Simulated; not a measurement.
# Ba2Ti2O6, PBE +U: a self-consistent calculation at fixed positions

Program: an electronic-structure code (development build), plane waves with its own PAW datasets. The cell matches entry 9015616 of the Crystallography Open Database, at 1.038 times its volume per atom.

## Input

Lengths are in Å, energies in eV and positions fractional. Keys for the starting density, mixing and convergence are left out.

```yaml
crystal:
  lattice:
    - [4.05318339, 0.0, 0.0]
    - [0.02221228, 8.10632628, 0.0]
    - [0.01110614, 0.01107577, 4.05315302]
  atoms:
    - { symbol: Ba, position: [0.0, 0.0, 0.0] }
    - { symbol: Ba, position: [0.0, 0.5, 0.0] }
    - { symbol: Ti, position: [0.4847, 0.24235, 0.4847] }
    - { symbol: Ti, position: [0.4847, 0.74235, 0.4847] }
    - { symbol: O, position: [0.5088, 0.2544, 0.0183] }
    - { symbol: O, position: [0.5088, 0.7544, 0.0183] }
    - { symbol: O, position: [0.0183, 0.2544, 0.5088] }
    - { symbol: O, position: [0.0183, 0.7544, 0.5088] }
    - { symbol: O, position: [0.5088, 0.00915, 0.5088] }
    - { symbol: O, position: [0.5088, 0.50915, 0.5088] }
kpoints:
  mp_grid: { grid: [5, 3, 5], shift: [0.0, 0.0, 0.0] }
magnetization:
  spin_polarized: true
scf:
  occupations: { method: gaussian, width: 0.1248 }
hamiltonian:
  pseudopotentials: { kind: paw }
  xc: pbe
  hubbard:
    projectors: all-electron-ortho-atomic
    sites: [{ species: Ti, l: d, u_eff: 4.26 }]
basis:
  ecutwfc: 420
```

## Result

- Free energy: -20311.7963 eV per cell, -2031.1796 eV per atom (its zero depends on the PAW datasets)
- Energy extrapolated to zero smearing: -20311.7963 eV per cell
- Valence electrons: 80
- k-points at the start of the run: 24
- Spin: collinear, with every site's spin moment under 0.01 μB

Electrons near each atom are the smooth valence density's integral over a sphere (radii in Å: Ba 1.40, Ti 1.40, O 0.95). The spheres may overlap, only waves up to 11 Å⁻¹ are summed, and the values aren't ionic charges.

| Atom | Electrons |
|---|---|
| Ba 1 | 7.42 |
| Ba 2 | 7.42 |
| Ti 3 | 11.65 |
| Ti 4 | 11.65 |
| O 5 | 5.72 |
| O 6 | 5.72 |
| O 7 | 5.72 |
| O 8 | 5.72 |
| O 9 | 5.72 |
| O 10 | 5.72 |

Long-wave Fourier components of the smooth valence density, as its integral over the cell times exp(-iG·r), in electrons:

| h k l | d, Å | Re | Im |
|---|---|---|---|
| 1 0 0 | 4.053 | -16.9 | -1.74 |
| 0 0 1 | 4.053 | -16.9 | -1.74 |
| 0 2 0 | 4.053 | -16.9 | -1.74 |
| 1 0 1 | 2.870 | 11.1 | 4.74 |
| 1 2 0 | 2.870 | 11.1 | 4.74 |
| 0 2 1 | 2.870 | 11.1 | 4.74 |
| 1 0 -1 | 2.862 | 11.1 | 0.00 |
| 1 -2 0 | 2.862 | 11.1 | 0.00 |
| 0 2 -1 | 2.862 | 11.1 | 0.00 |
| 1 2 1 | 2.346 | 14.5 | -8.37 |
| 1 2 -1 | 2.338 | 14.5 | -2.80 |
| 1 -2 -1 | 2.338 | 14.5 | 2.80 |
| 1 -2 1 | 2.338 | 14.5 | -2.80 |
| 2 0 0 | 2.027 | 29.8 | -0.99 |

This state isn't known to be the ground state.
